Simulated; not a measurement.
# C2Cl2O3Pb2, PBE: a self-consistent calculation at fixed positions

Program: an electronic-structure code (development build), plane waves with its own PAW datasets. The cell is a crystal's, with a point defect. It was generated, and needn't be a real material.

## Input

Lengths are in Å, energies in eV and positions fractional. Keys for the starting density, mixing and convergence are left out.

```yaml
crystal:
  lattice:
    - [2.996593, 2.969168, -0.004618]
    - [2.993552, -2.966091, 0.003694]
    - [0.867661, 0.013726, -9.468714]
  atoms:
    - { symbol: C, position: [0.632446, 0.369673, 0.500073] }
    - { symbol: C, position: [0.365605, 0.627882, 0.496249] }
    - { symbol: Cl, position: [0.273389, 0.276298, 0.880324] }
    - { symbol: Cl, position: [0.721608, 0.723544, 0.118177] }
    - { symbol: O, position: [0.792269, 0.337765, 0.611965] }
    - { symbol: O, position: [0.675934, 0.213726, 0.388767] }
    - { symbol: O, position: [0.213834, 0.676988, 0.389642] }
    - { symbol: Pb, position: [0.773876, 0.776141, 0.778086] }
    - { symbol: Pb, position: [0.223475, 0.220422, 0.224218] }
kpoints:
  mp_grid: { grid: [4, 4, 2], shift: [0.0, 0.5, 0.0] }
magnetization:
  spin_polarized: false
scf:
  occupations: { method: fermi_dirac }
  lower_state_search: "off"
hamiltonian:
  pseudopotentials: { kind: paw }
  xc: pbe
basis:
  ecutwfc: 420
```

## Result

- Free energy: -28175.6474 eV per cell, -3130.6275 eV per atom (its zero depends on the PAW datasets)
- Energy extrapolated to zero smearing: -28175.6254 eV per cell
- Valence electrons: 68
- k-points at the start of the run: 16
- Spin: not polarised

Electrons near each atom are the smooth valence density's integral over a sphere (radii in Å: C 1.06, Cl 1.28, O 0.95, Pb 1.40). The spheres may overlap, only waves up to 11 Å⁻¹ are summed, and the values aren't ionic charges.

| Atom | Electrons |
|---|---|
| C 1 | 5.32 |
| C 2 | 4.62 |
| Cl 3 | 6.17 |
| Cl 4 | 6.18 |
| O 5 | 5.87 |
| O 6 | 5.89 |
| O 7 | 5.92 |
| Pb 8 | 11.71 |
| Pb 9 | 11.74 |

Long-wave Fourier components of the smooth valence density, as its integral over the cell times exp(-iG·r), in electrons:

| h k l | d, Å | Re | Im |
|---|---|---|---|
| 0 0 1 | 9.469 | -6.91 | -3.75 |
| 0 0 2 | 4.734 | -9.84 | 5.49 |
| 1 0 0 | 4.209 | -2.22 | 4.42 |
| 0 1 0 | 4.206 | -5.98 | -4.65 |
| 1 0 1 | 3.945 | -12.1 | -1.58 |
| 0 1 1 | 3.936 | -3.17 | 2.40 |
| 0 1 -1 | 3.758 | 14.7 | 4.72 |
| 1 0 -1 | 3.755 | 17.4 | -4.56 |
| 1 0 2 | 3.255 | 1.55 | -1.49 |
| 0 1 2 | 3.247 | -7.45 | 0.98 |
| 0 0 3 | 3.156 | -9.77 | -3.86 |
| 0 1 -2 | 3.051 | -4.88 | -1.73 |
| 1 0 -2 | 3.047 | -11.9 | 2.65 |
| 1 1 0 | 2.982 | -6.31 | 2.03 |

This state isn't known to be the ground state.
